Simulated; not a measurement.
# GaMn3C, r2SCAN: a self-consistent calculation at fixed positions

Program: an electronic-structure code (development build), plane waves with its own PAW datasets. The cell is strained, with displaced atoms. It was generated, and needn't be a real material.

## Input

Lengths are in Å, energies in eV and positions fractional. Keys for the starting density, mixing and convergence are left out.

```yaml
crystal:
  lattice:
    - [3.832363, -0.044377, -0.074362]
    - [-0.044377, 3.903822, 0.024481]
    - [-0.074362, 0.024481, 3.809792]
  atoms:
    - { symbol: Ga, position: [4.6e-05, 0.006486, 0.984374] }
    - { symbol: Mn, position: [0.009075, 0.475382, 0.526456] }
    - { symbol: Mn, position: [0.538547, 0.037392, 0.495624] }
    - { symbol: Mn, position: [0.504748, 0.485337, 0.994401] }
    - { symbol: C, position: [0.500328, 0.49847, 0.493044] }
kpoints:
  mp_grid: { grid: [5, 5, 5], shift: [0.5, 0.0, 0.0] }
magnetization:
  spin_polarized: false
scf:
  occupations: { method: fermi_dirac, width: 0.029 }
  lower_state_search: "off"
hamiltonian:
  pseudopotentials: { kind: paw }
  xc: r2scan
basis:
  ecutwfc: 500
```

## Result

- Free energy: -15752.1259 eV per cell, -3150.4252 eV per atom (its zero depends on the PAW datasets)
- Energy extrapolated to zero smearing: -15752.1147 eV per cell
- Valence electrons: 62
- k-points at the start of the run: 63
- Spin: not polarised

Electrons near each atom are the smooth valence density's integral over a sphere (radii in Å: Ga 1.40, Mn 1.40, C 1.06). The spheres may overlap, only waves up to 11 Å⁻¹ are summed, and the values aren't ionic charges.

| Atom | Electrons |
|---|---|
| Ga 1 | 12.25 |
| Mn 2 | 15.21 |
| Mn 3 | 15.21 |
| Mn 4 | 15.22 |
| C 5 | 4.40 |

Long-wave Fourier components of the smooth valence density, as its integral over the cell times exp(-iG·r), in electrons:

| h k l | d, Å | Re | Im |
|---|---|---|---|
| 0 1 0 | 3.903 | -4.70 | -6.24 |
| 1 0 0 | 3.829 | -4.17 | 2.54 |
| 0 0 1 | 3.807 | -4.37 | 2.95 |
| 1 -1 0 | 2.765 | 1.09 | 1.26 |
| 1 0 -1 | 2.754 | 0.62 | -4.04 |
| 0 1 1 | 2.742 | 1.23 | 1.31 |
| 0 1 -1 | 2.709 | 0.71 | 3.85 |
| 1 1 0 | 2.703 | 2.06 | 3.86 |
| 1 0 1 | 2.649 | 0.89 | 0.95 |
| 1 -1 -1 | 2.277 | 31.2 | -2.33 |
| 1 1 -1 | 2.224 | 29.3 | -2.62 |
| 1 -1 1 | 2.199 | 29.7 | -2.56 |
| 1 1 1 | 2.185 | 29.3 | -2.98 |
| 0 2 0 | 1.951 | 28.4 | -0.31 |

This state isn't known to be the ground state.
